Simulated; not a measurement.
# Ge2, a composed functional: a self-consistent calculation at fixed positions

Program: an electronic-structure code (development build), plane waves with its own PAW datasets. The system is an isolated atom, molecule or cluster in a periodic box.

## Input

Lengths are in Å, energies in eV and positions fractional. Keys for the starting density, mixing and convergence are left out.

```yaml
crystal:
  lattice:
    - [10.363177, 0.0, 0.0]
    - [0.0, 12.475889, 0.0]
    - [0.0, 0.0, 9.129833]
  atoms:
    - { symbol: Ge, position: [0.670054, 0.66267, 0.279358] }
    - { symbol: Ge, position: [0.756766, 0.463863, 0.320882] }
kpoints:
  mp_grid: { grid: [1, 1, 1], shift: [0.0, 0.0, 0.0] }
magnetization:
  spin_polarized: false
scf:
  occupations: { method: gaussian, width: 0.058 }
  lower_state_search: "off"
hamiltonian:
  pseudopotentials: { kind: paw }
  xc: { exchange: { slater: 0.29, rpw86: 0.71 }, correlation: pbe }
basis:
  ecutwfc: 420
```

## Result

- Free energy: -8562.5264 eV per cell, -4281.2632 eV per atom (its zero depends on the PAW datasets)
- Energy extrapolated to zero smearing: -8562.4937 eV per cell
- Valence electrons: 28
- k-points at the start of the run: 1
- Spin: not polarised

Electrons near each atom are the smooth valence density's integral over a sphere (radii in Å: Ge 1.40). The spheres may overlap, only waves up to 11 Å⁻¹ are summed, and the values aren't ionic charges.

| Atom | Electrons |
|---|---|
| Ge 1 | 12.44 |
| Ge 2 | 12.44 |

Long-wave Fourier components of the smooth valence density, as its integral over the cell times exp(-iG·r), in electrons:

| h k l | d, Å | Re | Im |
|---|---|---|---|
| 0 1 0 | 12.476 | -20.3 | 8.52 |
| 1 0 0 | 10.363 | -5.89 | 25.2 |
| 0 0 1 | 9.130 | -8.16 | -25.0 |
| 1 1 0 | 7.972 | -4.09 | -24.2 |
| 1 -1 0 | 7.972 | 9.53 | -13.1 |
| 0 1 1 | 7.368 | 14.9 | 17.2 |
| 0 1 -1 | 7.368 | -1.55 | -18.7 |
| 1 0 1 | 6.851 | 23.4 | -2.00 |
| 1 0 -1 | 6.851 | -21.7 | -13.1 |
| 0 2 0 | 6.238 | 5.52 | -5.63 |
| 1 1 1 | 6.005 | -21.6 | 11.3 |
| 1 1 -1 | 6.005 | 21.8 | 3.24 |
| 1 -1 1 | 6.005 | -12.2 | -3.94 |
| 1 -1 -1 | 6.005 | 10.5 | 14.5 |

This state isn't known to be the ground state.
